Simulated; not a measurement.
# Al2TiO3, PBE +U with spin-orbit coupling: a self-consistent calculation at fixed positions

Program: an electronic-structure code (development build), plane waves with its own PAW datasets. The cell is a known structure type with other elements put in, then strained and with its atoms displaced. It was generated, and needn't be a real material.

## Input

Lengths are in Å, energies in eV and positions fractional. Keys for the starting density, mixing and convergence are left out.

```yaml
crystal:
  lattice:
    - [2.657721, 4.662117, 0.004883]
    - [-2.651803, 4.6587, 0.024569]
    - [-0.013237, 0.011434, 3.580822]
  atoms:
    - { symbol: Al, position: [0.346519, 0.357215, 0.506461] }
    - { symbol: Al, position: [0.675082, 0.630247, 0.52043] }
    - { symbol: Ti, position: [0.951173, 0.024655, 0.97682], spin: 1, spin_axis: [-0.0037, 0.00319, 0.99999] }
    - { symbol: O, position: [0.547879, 0.502911, 0.008651] }
    - { symbol: O, position: [0.513536, 0.949396, 0.982171] }
    - { symbol: O, position: [0.008346, 0.490396, 0.049203] }
kpoints:
  mp_grid: { grid: [4, 4, 5], shift: [0.5, 0.0, 0.5] }
magnetization:
  noncollinear: true
  spin_orbit: true
scf:
  occupations: { method: cold, width: 0.0129 }
hamiltonian:
  pseudopotentials: { kind: paw_fr }
  xc: pbe
  hubbard:
    projectors: all-electron-ortho-atomic
    sites: [{ species: Ti, l: d, u_eff: 5.02 }]
total_charge: -1
basis:
  ecutwfc: 420
```

## Result

- Free energy: -5265.0152 eV per cell, -877.5025 eV per atom (its zero depends on the PAW datasets)
- Energy extrapolated to zero smearing: -5265.0151 eV per cell
- Valence electrons: 37
- k-points at the start of the run: 80
- Spin: spinor wavefunctions
- Total spin moment of the cell: about (0.0, 0.0, 2.1) μB

Electrons near each atom are the smooth valence density's integral over a sphere (radii in Å: Al 1.40, Ti 1.40, O 0.95). The spheres may overlap, only waves up to 11 Å⁻¹ are summed, and the values aren't ionic charges. The spin moments are the program's own, under a smooth weight round each atom that overlaps its neighbours', so an atom can show some of a neighbour's spin and they needn't add up to the total.

| Atom | Electrons | Spin moment (x, y, z), μB |
|---|---|---|
| Al 1 | 1.79 | 0.00, 0.00, -0.06 |
| Al 2 | 2.01 | 0.00, 0.00, 0.00 |
| Ti 3 | 10.48 | -0.01, 0.01, 1.59 |
| O 4 | 5.64 | 0.00, 0.00, -0.01 |
| O 5 | 5.55 | 0.00, 0.00, 0.00 |
| O 6 | 5.56 | 0.00, 0.00, 0.01 |

Eigenvalues of the Hubbard occupation matrices (spin and orbital together):

- Ti 3 3d: 0.01 0.02 0.05 0.07 0.07 0.07 0.09 0.23 0.96 0.97

Long-wave Fourier components of the smooth valence density, as its integral over the cell times exp(-iG·r), in electrons:

| h k l | d, Å | Re | Im |
|---|---|---|---|
| 1 1 0 | 4.660 | 2.95 | -1.46 |
| 1 0 0 | 4.616 | 2.36 | 4.71 |
| 0 1 0 | 4.611 | 1.83 | -0.11 |
| 0 0 1 | 3.581 | 20.9 | 0.09 |
| 1 1 1 | 2.848 | 2.50 | 0.21 |
| 0 1 1 | 2.841 | 2.70 | 3.11 |
| 1 0 -1 | 2.834 | 2.85 | 4.16 |
| 1 1 -1 | 2.831 | 2.68 | -3.01 |
| 1 0 1 | 2.825 | 2.08 | 2.79 |
| 0 1 -1 | 2.815 | 2.82 | -2.86 |
| 2 1 0 | 2.683 | 2.96 | 6.19 |
| 1 2 0 | 2.680 | 3.73 | -0.56 |
| 1 -1 0 | 2.655 | 2.38 | 3.89 |
| 2 2 0 | 2.330 | 15.4 | 1.33 |

This state isn't known to be the ground state.
